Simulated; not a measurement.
# TiCoSn, a composed functional: a self-consistent calculation at fixed positions

Program: an electronic-structure code (development build), plane waves with its own PAW datasets. The cell is strained, with displaced atoms. It was generated, and needn't be a real material.

## Input

Lengths are in Å, energies in eV and positions fractional. Keys for the starting density, mixing and convergence are left out.

```yaml
crystal:
  lattice:
    - [0.06798, 2.916923, 2.95523]
    - [3.05041, -0.01032, 3.033529]
    - [2.969937, 2.914749, 0.070154]
  atoms:
    - { symbol: Ti, position: [0.25041, 0.254822, 0.236112], spin: 1.0 }
    - { symbol: Co, position: [0.996106, 0.006902, 0.9987], spin: 3.0 }
    - { symbol: Sn, position: [0.512498, 0.497882, 0.506843] }
kpoints:
  mp_grid: { grid: [5, 5, 5], shift: [0, 0, 0] }
magnetization:
  spin_polarized: true
scf:
  occupations: { method: fermi_dirac }
hamiltonian:
  pseudopotentials: { kind: paw }
  xc: { exchange: pbesol, correlation: pbesol, exx: { coeff: 0.248 } }
basis:
  ecutwfc: 420
```

## Result

- Free energy: -13554.1909 eV per cell, -4518.0636 eV per atom (its zero depends on the PAW datasets)
- Energy extrapolated to zero smearing: -13554.1872 eV per cell
- Valence electrons: 43
- k-points at the start of the run: 63
- Spin: collinear
- Total spin moment of the cell: about 1.3 μB

Electrons near each atom are the smooth valence density's integral over a sphere (radii in Å: Ti 1.40, Co 1.39, Sn 1.40). The spheres may overlap, only waves up to 11 Å⁻¹ are summed, and the values aren't ionic charges. The spin moments are the program's own, from other spheres that don't overlap.

| Atom | Electrons | Spin moment, μB |
|---|---|---|
| Ti 1 | 11.38 | -0.37 |
| Co 2 | 16.58 | 1.88 |
| Sn 3 | 12.73 | 0.00 |

Long-wave Fourier components of the smooth valence density, as its integral over the cell times exp(-iG·r), in electrons:

| h k l | d, Å | Re | Im |
|---|---|---|---|
| 0 1 0 | 3.472 | 3.99 | -8.76 |
| 1 1 1 | 3.456 | 3.85 | 8.86 |
| 1 0 0 | 3.353 | 4.31 | -6.81 |
| 0 0 1 | 3.350 | 5.01 | -7.31 |
| 0 1 1 | 2.973 | 13.4 | -1.10 |
| 1 1 0 | 2.957 | 13.3 | -0.52 |
| 1 0 1 | 2.921 | 13.2 | -1.18 |
| 1 2 1 | 2.151 | 21.1 | -0.97 |
| 1 -1 0 | 2.088 | 20.4 | 0.31 |
| 0 1 -1 | 2.081 | 20.4 | -0.79 |
| 1 1 2 | 2.079 | 20.3 | -0.14 |
| 2 1 1 | 2.075 | 20.2 | -0.62 |
| 1 0 -1 | 2.046 | 20.0 | -0.47 |
| 0 2 1 | 1.817 | 4.10 | 3.55 |

This state isn't known to be the ground state.
